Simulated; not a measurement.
# O8H2Ni2, PBE +U: a self-consistent calculation at fixed positions

Program: an electronic-structure code (development build), plane waves with its own PAW datasets. The cell is a known structure type with other elements put in, at an estimated volume. It was generated, and needn't be a real material.

## Input

Lengths are in Å, energies in eV and positions fractional. Keys for the starting density, mixing and convergence are left out.

```yaml
crystal:
  lattice:
    - [4.37636558, 0.0, 0.0]
    - [0.0, 5.32992992, 0.0]
    - [0.0, 0.0, 4.64036494]
  symmetry: { detect: false, time_reversal: true }
  atoms:
    - { symbol: O, position: [0.254, 0.3757, 0.3939] }
    - { symbol: O, position: [0.746, 0.3757, 0.1061] }
    - { symbol: O, position: [0.746, 0.6243, 0.6061] }
    - { symbol: O, position: [0.254, 0.6243, 0.8939] }
    - { symbol: H, position: [0.0, 0.1773, 0.25] }
    - { symbol: H, position: [0.0, 0.8227, 0.75] }
    - { symbol: O, position: [0.2176, 0.108, 0.9321] }
    - { symbol: O, position: [0.7824, 0.108, 0.5679] }
    - { symbol: O, position: [0.7824, 0.892, 0.0679] }
    - { symbol: O, position: [0.2176, 0.892, 0.4321] }
    - { symbol: Ni, position: [0.5, 0.6712, 0.25], spin: 2.0 }
    - { symbol: Ni, position: [0.5, 0.3288, 0.75], spin: -2.0 }
kpoints:
  mp_grid: { grid: [4, 4, 4], shift: [0.5, 0.0, 0.5] }
magnetization:
  spin_polarized: true
scf:
  occupations: { method: fermi_dirac }
  lower_state_search: standard
hamiltonian:
  pseudopotentials: { kind: paw }
  xc: pbe
  hubbard:
    projectors: all-electron-ortho-atomic
    sites: [{ species: Ni, l: d, u_eff: 4.18 }]
basis:
  ecutwfc: 420
```

## Result

- Free energy: -16220.7700 eV per cell, -1351.7308 eV per atom (its zero depends on the PAW datasets)
- Energy extrapolated to zero smearing: -16220.6994 eV per cell
- Valence electrons: 86
- k-points at the start of the run: 32
- Spin: collinear
- Total spin moment of the cell: about -6.0 μB

Electrons near each atom are the smooth valence density's integral over a sphere (radii in Å: O 0.95, H 0.66, Ni 1.38). The spheres may overlap, only waves up to 11 Å⁻¹ are summed, and the values aren't ionic charges. The spin moments are the program's own, from other spheres that don't overlap.

| Atom | Electrons | Spin moment, μB |
|---|---|---|
| O 1 | 5.38 | -0.66 |
| O 2 | 5.38 | -0.66 |
| O 3 | 5.38 | -0.66 |
| O 4 | 5.38 | -0.66 |
| H 5 | 0.37 | 0.05 |
| H 6 | 0.37 | 0.05 |
| O 7 | 5.28 | -1.00 |
| O 8 | 5.28 | -1.00 |
| O 9 | 5.28 | -1.00 |
| O 10 | 5.28 | -1.00 |
| Ni 11 | 18.17 | 0.84 |
| Ni 12 | 18.17 | 0.84 |

Long-wave Fourier components of the smooth valence density, as its integral over the cell times exp(-iG·r), in electrons:

| h k l | d, Å | Re | Im |
|---|---|---|---|
| 0 1 0 | 5.330 | -13.2 | 0.00 |
| 1 0 0 | 4.376 | -25.7 | 0.00 |
| 0 1 1 | 3.500 | 20.8 | 0.00 |
| 0 1 -1 | 3.500 | -20.8 | 0.00 |
| 1 1 0 | 3.382 | 17.0 | 0.00 |
| 1 -1 0 | 3.382 | 17.0 | 0.00 |
| 1 1 1 | 2.733 | -22.2 | 0.00 |
| 1 1 -1 | 2.733 | 22.2 | 0.00 |
| 1 -1 1 | 2.733 | 22.2 | 0.00 |
| 1 -1 -1 | 2.733 | -22.2 | 0.00 |
| 0 2 0 | 2.665 | -10.9 | 0.00 |
| 0 0 2 | 2.320 | -11.5 | 0.00 |
| 0 2 1 | 2.311 | -5.72 | 0.00 |
| 0 2 -1 | 2.311 | 5.72 | 0.00 |

This state isn't known to be the ground state.
